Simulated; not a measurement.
# Ru4Te8, PBEsol: a self-consistent calculation at fixed positions

Program: an electronic-structure code (development build), plane waves with its own PAW datasets. The cell matches entry 9012341 of the Crystallography Open Database, at 1.010 times its volume per atom.

## Input

Lengths are in Å, energies in eV and positions fractional. Keys for the starting density, mixing and convergence are left out.

```yaml
crystal:
  lattice:
    - [6.411734, 0.0, 0.0]
    - [0.0, 6.411734, 0.0]
    - [0.0, 0.0, 6.411734]
  atoms:
    - { symbol: Ru, position: [0.0, 0.0, 0.0] }
    - { symbol: Ru, position: [0.5, 0.0, 0.5] }
    - { symbol: Ru, position: [0.5, 0.5, 0.0] }
    - { symbol: Ru, position: [0.0, 0.5, 0.5] }
    - { symbol: Te, position: [0.37306, 0.37306, 0.37306] }
    - { symbol: Te, position: [0.12694, 0.62694, 0.87306] }
    - { symbol: Te, position: [0.87306, 0.12694, 0.62694] }
    - { symbol: Te, position: [0.62694, 0.87306, 0.12694] }
    - { symbol: Te, position: [0.62694, 0.62694, 0.62694] }
    - { symbol: Te, position: [0.87306, 0.37306, 0.12694] }
    - { symbol: Te, position: [0.12694, 0.87306, 0.37306] }
    - { symbol: Te, position: [0.37306, 0.12694, 0.87306] }
kpoints:
  mp_grid: { grid: [3, 3, 3], shift: [0.5, 0.5, 0.5] }
magnetization:
  spin_polarized: false
scf:
  occupations: { method: fermi_dirac, width: 0.0359 }
  lower_state_search: "off"
hamiltonian:
  pseudopotentials: { kind: paw }
  xc: pbesol
basis:
  ecutwfc: 420
```

## Result

- Free energy: -78482.3618 eV per cell, -6540.1968 eV per atom (its zero depends on the PAW datasets)
- Energy extrapolated to zero smearing: -78482.3618 eV per cell
- Valence electrons: 192
- k-points at the start of the run: 4
- Spin: not polarised

Electrons near each atom are the smooth valence density's integral over a sphere (radii in Å: Ru 1.40, Te 1.40). The spheres may overlap, only waves up to 11 Å⁻¹ are summed, and the values aren't ionic charges.

| Atom | Electrons |
|---|---|
| Ru 1 | 15.31 |
| Ru 2 | 15.31 |
| Ru 3 | 15.31 |
| Ru 4 | 15.31 |
| Te 5 | 14.19 |
| Te 6 | 14.19 |
| Te 7 | 14.19 |
| Te 8 | 14.19 |
| Te 9 | 14.19 |
| Te 10 | 14.19 |
| Te 11 | 14.19 |
| Te 12 | 14.19 |

Long-wave Fourier components of the smooth valence density, as its integral over the cell times exp(-iG·r), in electrons:

| h k l | d, Å | Re | Im |
|---|---|---|---|
| 1 1 1 | 3.702 | 15.8 | 0.00 |
| 1 1 -1 | 3.702 | 15.8 | 0.00 |
| 1 -1 1 | 3.702 | 15.8 | 0.00 |
| 1 -1 -1 | 3.702 | 15.8 | 0.00 |
| 0 0 2 | 3.206 | 39.2 | 0.00 |
| 0 2 0 | 3.206 | 39.2 | 0.00 |
| 2 0 0 | 3.206 | 39.2 | 0.00 |
| 0 2 1 | 2.867 | 51.3 | 0.00 |
| 0 2 -1 | 2.867 | -51.3 | 0.00 |
| 1 0 2 | 2.867 | 51.3 | 0.00 |
| 1 0 -2 | 2.867 | -51.3 | 0.00 |
| 2 1 0 | 2.867 | 51.3 | 0.00 |
| 2 -1 0 | 2.867 | -51.3 | 0.00 |
| 1 1 2 | 2.618 | -32.9 | 0.00 |

This state isn't known to be the ground state.
